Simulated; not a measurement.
# Rh4Sr2, a composed functional: a self-consistent calculation at fixed positions

Program: an electronic-structure code (development build), plane waves with its own PAW datasets. The cell is a slab in vacuum. It was generated, and needn't be a real material.

## Input

Lengths are in Å, energies in eV and positions fractional. Keys for the starting density, mixing and convergence are left out.

```yaml
crystal:
  lattice:
    - [5.567872, 0.0, 0.0]
    - [2.778155, 4.809119, 0.0]
    - [0.0, 0.0, 11.968282]
  atoms:
    - { symbol: Rh, position: [0.872774, 0.911428, 0.297576] }
    - { symbol: Rh, position: [0.711505, 0.759793, 0.1157] }
    - { symbol: Rh, position: [0.899922, 0.405453, 0.310665] }
    - { symbol: Rh, position: [0.398714, 0.927961, 0.307966] }
    - { symbol: Sr, position: [0.071899, 0.024512, 0.069373] }
    - { symbol: Sr, position: [0.421725, 0.356238, 0.172883] }
kpoints:
  mp_grid: { grid: [4, 4, 1], shift: [0.0, 0.0, 0.0] }
magnetization:
  spin_polarized: false
scf:
  occupations: { method: fermi_dirac }
  lower_state_search: "off"
hamiltonian:
  pseudopotentials: { kind: paw }
  xc: { exchange: r2scan, correlation: pbe }
basis:
  ecutwfc: 500
```

## Result

- Free energy: -32763.0111 eV per cell, -5460.5018 eV per atom (its zero depends on the PAW datasets)
- Energy extrapolated to zero smearing: -32762.8670 eV per cell
- Valence electrons: 88
- k-points at the start of the run: 10
- Spin: not polarised

Electrons near each atom are the smooth valence density's integral over a sphere (radii in Å: Rh 1.40, Sr 1.40). The spheres may overlap, only waves up to 11 Å⁻¹ are summed, and the values aren't ionic charges.

| Atom | Electrons |
|---|---|
| Rh 1 | 16.11 |
| Rh 2 | 16.14 |
| Rh 3 | 15.99 |
| Rh 4 | 16.06 |
| Sr 5 | 8.07 |
| Sr 6 | 8.15 |

Long-wave Fourier components of the smooth valence density, as its integral over the cell times exp(-iG·r), in electrons:

| h k l | d, Å | Re | Im |
|---|---|---|---|
| 0 0 1 | 11.968 | 8.19 | -69.8 |
| 0 0 2 | 5.984 | -32.3 | 1.15 |
| 1 0 0 | 4.821 | 6.44 | 17.5 |
| 1 1 0 | 4.816 | -15.4 | -11.5 |
| 0 1 0 | 4.809 | 16.3 | 13.2 |
| 1 0 1 | 4.472 | 11.3 | -1.27 |
| 1 0 -1 | 4.472 | -16.9 | 7.27 |
| 1 1 1 | 4.468 | -9.55 | 16.0 |
| 1 1 -1 | 4.468 | 6.30 | -10.1 |
| 0 1 1 | 4.462 | 10.5 | -6.29 |
| 0 1 -1 | 4.462 | -8.22 | 17.3 |
| 0 0 3 | 3.989 | 21.1 | 3.75 |
| 1 0 2 | 3.754 | 1.55 | 2.48 |
| 1 0 -2 | 3.754 | -4.02 | -14.0 |

This state isn't known to be the ground state.
